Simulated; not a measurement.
# LuEu3Mg2Al6, PBE: a self-consistent calculation at fixed positions

Program: an electronic-structure code (development build), plane waves with its own PAW datasets. The cell is a crystal's, with a point defect. It was generated, and needn't be a real material.

## Input

Lengths are in Å, energies in eV and positions fractional. Keys for the starting density, mixing and convergence are left out.

```yaml
crystal:
  lattice:
    - [6.470378, -0.015006, 0.001123]
    - [-3.248184, 5.608021, 0.075666]
    - [0.001788, 0.140115, 10.546323]
  atoms:
    - { symbol: Lu, position: [0.32955, 0.684578, 0.032482] }
    - { symbol: Eu, position: [0.660784, 0.365329, 0.578041] }
    - { symbol: Eu, position: [0.338387, 0.675135, 0.478036] }
    - { symbol: Eu, position: [0.645744, 0.32243, 0.939664] }
    - { symbol: Mg, position: [0.993986, 0.992157, 0.974258] }
    - { symbol: Mg, position: [0.957104, 0.951813, 0.47192] }
    - { symbol: Al, position: [0.861848, 0.705931, 0.22579] }
    - { symbol: Al, position: [0.128317, 0.819627, 0.725304] }
    - { symbol: Al, position: [0.35532, 0.160925, 0.242562] }
    - { symbol: Al, position: [0.082348, 0.245133, 0.749591] }
    - { symbol: Al, position: [0.811934, 0.137821, 0.252215] }
    - { symbol: Al, position: [0.693418, 0.800003, 0.725738] }
kpoints:
  mp_grid: { grid: [3, 3, 2], shift: [0.0, 0.0, 0.0] }
magnetization:
  spin_polarized: false
scf:
  occupations: { method: fermi_dirac }
  lower_state_search: "off"
hamiltonian:
  pseudopotentials: { kind: paw }
  xc: pbe
basis:
  ecutwfc: 420
```

## Result

- Free energy: -48082.3365 eV per cell, -4006.8614 eV per atom (its zero depends on the PAW datasets)
- Energy extrapolated to zero smearing: -48080.8818 eV per cell
- Valence electrons: 114
- k-points at the start of the run: 10
- Spin: not polarised

Electrons near each atom are the smooth valence density's integral over a sphere (radii in Å: Lu 1.40, Eu 1.40, Mg 1.40, Al 1.40). The spheres may overlap, only waves up to 11 Å⁻¹ are summed, and the values aren't ionic charges.

| Atom | Electrons |
|---|---|
| Lu 1 | 22.56 |
| Eu 2 | 14.66 |
| Eu 3 | 14.65 |
| Eu 4 | 14.63 |
| Mg 5 | 8.81 |
| Mg 6 | 8.83 |
| Al 7 | 1.69 |
| Al 8 | 1.80 |
| Al 9 | 1.65 |
| Al 10 | 1.79 |
| Al 11 | 1.67 |
| Al 12 | 1.87 |

Long-wave Fourier components of the smooth valence density, as its integral over the cell times exp(-iG·r), in electrons:

| h k l | d, Å | Re | Im |
|---|---|---|---|
| 0 0 1 | 10.543 | 8.08 | 6.29 |
| 1 -1 0 | 5.614 | -10.4 | 2.24 |
| 0 1 0 | 5.599 | -9.99 | 13.0 |
| 1 0 0 | 5.591 | -13.3 | -4.25 |
| 0 0 2 | 5.272 | 56.1 | -2.87 |
| 0 1 1 | 5.001 | 12.7 | -1.64 |
| 1 -1 -1 | 4.982 | -20.9 | 4.87 |
| 1 0 1 | 4.968 | -16.1 | -11.0 |
| 1 -1 1 | 4.928 | 4.88 | 5.62 |
| 1 0 -1 | 4.912 | 8.16 | -7.02 |
| 0 1 -1 | 4.891 | -12.2 | 6.63 |
| 0 1 2 | 3.891 | -3.28 | 25.9 |
| 1 -1 -2 | 3.868 | -9.71 | 2.68 |
| 1 0 2 | 3.862 | -12.9 | -4.12 |

This state isn't known to be the ground state.
